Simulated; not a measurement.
# Mg2Fe4O8, PBE: a self-consistent calculation at fixed positions

Program: an electronic-structure code (development build), plane waves with its own PAW datasets. The cell is strained, with displaced atoms. It was generated, and needn't be a real material.

## Input

Lengths are in Å, energies in eV and positions fractional. Keys for the starting density, mixing and convergence are left out.

```yaml
crystal:
  lattice:
    - [0.013546, 4.079912, 3.923259]
    - [4.213091, -0.002255, 3.93906]
    - [4.237757, 4.120379, -0.026922]
  atoms:
    - { symbol: Mg, position: [0.992437, 0.001841, 0.993904] }
    - { symbol: Mg, position: [0.255539, 0.244934, 0.246297] }
    - { symbol: Fe, position: [0.633713, 0.622395, 0.615136], spin: 4.0 }
    - { symbol: Fe, position: [0.115981, 0.632841, 0.633649], spin: -4.0 }
    - { symbol: Fe, position: [0.626088, 0.620385, 0.121978], spin: 4.0 }
    - { symbol: Fe, position: [0.62025, 0.127659, 0.620966], spin: -4.0 }
    - { symbol: O, position: [0.378285, 0.396061, 0.354747] }
    - { symbol: O, position: [0.386985, 0.876051, 0.873385] }
    - { symbol: O, position: [0.378336, 0.368349, 0.889151] }
    - { symbol: O, position: [0.873388, 0.381892, 0.873524] }
    - { symbol: O, position: [0.882196, 0.376035, 0.372737] }
    - { symbol: O, position: [0.886953, 0.873047, 0.869521] }
    - { symbol: O, position: [0.380925, 0.880012, 0.372264] }
    - { symbol: O, position: [0.883907, 0.856542, 0.384389] }
kpoints:
  mp_grid: { grid: [4, 4, 4], shift: [0.5, 0.5, 0.0] }
magnetization:
  spin_polarized: true
scf:
  occupations: { method: fermi_dirac, width: 0.0509 }
hamiltonian:
  pseudopotentials: { kind: paw }
  xc: pbe
basis:
  ecutwfc: 420
```

## Result

- Free energy: -26308.0079 eV per cell, -1879.1434 eV per atom (its zero depends on the PAW datasets)
- Energy extrapolated to zero smearing: -26307.9648 eV per cell
- Valence electrons: 132
- k-points at the start of the run: 32
- Spin: collinear
- Total spin moment of the cell: about -0.6 μB

Electrons near each atom are the smooth valence density's integral over a sphere (radii in Å: Mg 1.40, Fe 1.40, O 0.95). The spheres may overlap, only waves up to 11 Å⁻¹ are summed, and the values aren't ionic charges. The spin moments are the program's own, from other spheres that don't overlap.

| Atom | Electrons | Spin moment, μB |
|---|---|---|
| Mg 1 | 11.23 | 0.00 |
| Mg 2 | 11.85 | 0.00 |
| Fe 3 | 15.98 | 3.23 |
| Fe 4 | 15.95 | -3.41 |
| Fe 5 | 16.07 | 3.06 |
| Fe 6 | 15.82 | -3.35 |
| O 7 | 5.75 | -0.04 |
| O 8 | 5.75 | 0.02 |
| O 9 | 5.76 | -0.08 |
| O 10 | 5.77 | 0.03 |
| O 11 | 5.76 | 0.07 |
| O 12 | 5.79 | -0.13 |
| O 13 | 5.76 | 0.06 |
| O 14 | 5.76 | -0.07 |

Long-wave Fourier components of the smooth valence density, as its integral over the cell times exp(-iG·r), in electrons:

| h k l | d, Å | Re | Im |
|---|---|---|---|
| 0 0 1 | 4.751 | -10.1 | 10.4 |
| 0 1 0 | 4.714 | -11.4 | 11.4 |
| 1 1 1 | 4.708 | -10.6 | -9.85 |
| 1 0 0 | 4.688 | -10.1 | 11.9 |
| 0 1 1 | 4.218 | -1.56 | -0.13 |
| 1 0 1 | 4.101 | -1.44 | 0.82 |
| 1 1 0 | 3.944 | -1.01 | 0.28 |
| 1 1 2 | 2.954 | 14.2 | -1.04 |
| 1 -1 0 | 2.927 | 13.9 | -3.60 |
| 1 0 -1 | 2.885 | 14.0 | -3.58 |
| 1 2 1 | 2.877 | 13.9 | 1.14 |
| 0 1 -1 | 2.858 | 13.9 | -2.68 |
| 2 1 1 | 2.828 | 13.9 | 2.69 |
| 0 1 2 | 2.532 | 19.8 | 21.0 |

This state isn't known to be the ground state.
